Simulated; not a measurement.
# Y4F12, a composed functional: a self-consistent calculation at fixed positions

Program: an electronic-structure code (development build), plane waves with its own PAW datasets. The cell is a slab in vacuum. It was generated, and needn't be a real material.

## Input

Lengths are in Å, energies in eV and positions fractional. Keys for the starting density, mixing and convergence are left out.

```yaml
crystal:
  lattice:
    - [7.935371, 0.0, 0.0]
    - [0.227209, 7.019483, 0.0]
    - [0.0, 0.0, 10.9006]
  atoms:
    - { symbol: "Y", position: [0.666834, 0.246368, 0.286891] }
    - { symbol: "Y", position: [0.303789, 0.745207, 0.211985] }
    - { symbol: "Y", position: [0.10715, 0.240954, 0.240893] }
    - { symbol: "Y", position: [0.778584, 0.739132, 0.156811] }
    - { symbol: F, position: [0.58992, 0.26013, 0.085387] }
    - { symbol: F, position: [0.079454, 0.768021, 0.084214] }
    - { symbol: F, position: [0.027979, 0.25274, 0.020475] }
    - { symbol: F, position: [0.490101, 0.750221, 0.014834] }
    - { symbol: F, position: [0.269107, 0.069702, 0.137009] }
    - { symbol: F, position: [0.56387, 0.943684, 0.23767] }
    - { symbol: F, position: [0.844267, 0.440325, 0.220429] }
    - { symbol: F, position: [0.123567, 0.571311, 0.310122] }
    - { symbol: F, position: [0.11281, 0.931717, 0.326017] }
    - { symbol: F, position: [0.845432, 0.071159, 0.218968] }
    - { symbol: F, position: [0.540599, 0.557003, 0.253659] }
    - { symbol: F, position: [0.265208, 0.442182, 0.127704] }
kpoints:
  mp_grid: { grid: [3, 3, 1], shift: [0.5, 0.0, 0.0] }
magnetization:
  spin_polarized: false
scf:
  occupations: { method: fermi_dirac }
  lower_state_search: "off"
hamiltonian:
  pseudopotentials: { kind: paw }
  xc: { exchange: slater, correlation: pbe }
basis:
  ecutwfc: 420
```

## Result

- Free energy: -24235.5688 eV per cell, -1514.7231 eV per atom (its zero depends on the PAW datasets)
- Energy extrapolated to zero smearing: -24235.5519 eV per cell
- Valence electrons: 128
- k-points at the start of the run: 5
- Spin: not polarised

Electrons near each atom are the smooth valence density's integral over a sphere (radii in Å: Y 1.40, F 0.96). The spheres may overlap, only waves up to 11 Å⁻¹ are summed, and the values aren't ionic charges.

| Atom | Electrons |
|---|---|
| Y 1 | 9.05 |
| Y 2 | 8.79 |
| Y 3 | 8.88 |
| Y 4 | 8.48 |
| F 5 | 6.55 |
| F 6 | 6.61 |
| F 7 | 6.55 |
| F 8 | 6.55 |
| F 9 | 6.65 |
| F 10 | 6.65 |
| F 11 | 6.70 |
| F 12 | 6.66 |
| F 13 | 6.65 |
| F 14 | 6.71 |
| F 15 | 6.65 |
| F 16 | 6.62 |

Long-wave Fourier components of the smooth valence density, as its integral over the cell times exp(-iG·r), in electrons:

| h k l | d, Å | Re | Im |
|---|---|---|---|
| 0 0 1 | 10.901 | 39.4 | -96.4 |
| 1 0 0 | 7.931 | 4.85 | -6.43 |
| 0 1 0 | 7.019 | -0.30 | -0.35 |
| 1 0 1 | 6.413 | -4.70 | -7.73 |
| 1 0 -1 | 6.413 | -0.49 | 0.42 |
| 0 1 1 | 5.902 | -1.54 | 0.93 |
| 0 1 -1 | 5.902 | 0.44 | 0.43 |
| 0 0 2 | 5.450 | -41.6 | -32.0 |
| 1 1 0 | 5.343 | 11.0 | -7.84 |
| 1 -1 0 | 5.174 | -7.73 | 8.15 |
| 1 1 1 | 4.798 | -5.58 | -15.4 |
| 1 1 -1 | 4.798 | -1.69 | 2.96 |
| 1 -1 1 | 4.674 | 5.43 | 13.7 |
| 1 -1 -1 | 4.674 | 0.15 | -0.68 |

This state isn't known to be the ground state.
